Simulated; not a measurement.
# Mn2Al2Pb2, r2SCAN: a self-consistent calculation at fixed positions

Program: an electronic-structure code (development build), plane waves with its own PAW datasets. The cell is a known structure type with other elements put in, at an estimated volume. It was generated, and needn't be a real material.

## Input

Lengths are in Å, energies in eV and positions fractional. Keys for the starting density, mixing and convergence are left out.

```yaml
crystal:
  lattice:
    - [4.237366, 0.0, 0.0]
    - [0.0, 4.237366, 0.0]
    - [0.0, 0.0, 6.423172]
  atoms:
    - { symbol: Mn, position: [0.0, 0.0, 0.0] }
    - { symbol: Mn, position: [0.5, 0.5, 0.0] }
    - { symbol: Al, position: [0.5, 0.0, 0.727] }
    - { symbol: Al, position: [0.0, 0.5, 0.273] }
    - { symbol: Pb, position: [0.5, 0.0, 0.28] }
    - { symbol: Pb, position: [0.0, 0.5, 0.72] }
kpoints:
  mp_grid: { grid: [4, 4, 3], shift: [0.0, 0.0, 0.0] }
magnetization:
  spin_polarized: false
scf:
  occupations: { method: methfessel_paxton, width: 0.0126 }
  lower_state_search: "off"
hamiltonian:
  pseudopotentials: { kind: paw }
  xc: r2scan
basis:
  ecutwfc: 500
```

## Result

- Free energy: -32727.1067 eV per cell, -5454.5178 eV per atom (its zero depends on the PAW datasets)
- Energy extrapolated to zero smearing: -32727.1068 eV per cell
- Valence electrons: 64
- k-points at the start of the run: 12
- Spin: not polarised

Electrons near each atom are the smooth valence density's integral over a sphere (radii in Å: Mn 1.40, Al 1.40, Pb 1.40). The spheres may overlap, only waves up to 11 Å⁻¹ are summed, and the values aren't ionic charges.

| Atom | Electrons |
|---|---|
| Mn 1 | 14.47 |
| Mn 2 | 14.47 |
| Al 3 | 2.00 |
| Al 4 | 2.00 |
| Pb 5 | 12.22 |
| Pb 6 | 12.22 |

Long-wave Fourier components of the smooth valence density, as its integral over the cell times exp(-iG·r), in electrons:

| h k l | d, Å | Re | Im |
|---|---|---|---|
| 0 0 1 | 6.423 | 22.5 | 0.00 |
| 0 1 1 | 3.537 | 0.00 | -15.5 |
| 0 1 -1 | 3.537 | 0.00 | 15.5 |
| 1 0 1 | 3.537 | 0.00 | 15.5 |
| 1 0 -1 | 3.537 | 0.00 | -15.5 |
| 0 0 2 | 3.212 | 5.67 | 0.00 |
| 1 1 0 | 2.996 | 4.86 | 0.00 |
| 1 -1 0 | 2.996 | 4.86 | 0.00 |
| 1 1 1 | 2.715 | 22.1 | 0.00 |
| 1 1 -1 | 2.715 | 22.1 | 0.00 |
| 1 -1 1 | 2.715 | 22.1 | 0.00 |
| 1 -1 -1 | 2.715 | 22.1 | 0.00 |
| 0 1 2 | 2.559 | 0.00 | 4.68 |
| 0 1 -2 | 2.559 | 0.00 | -4.68 |

This state isn't known to be the ground state.
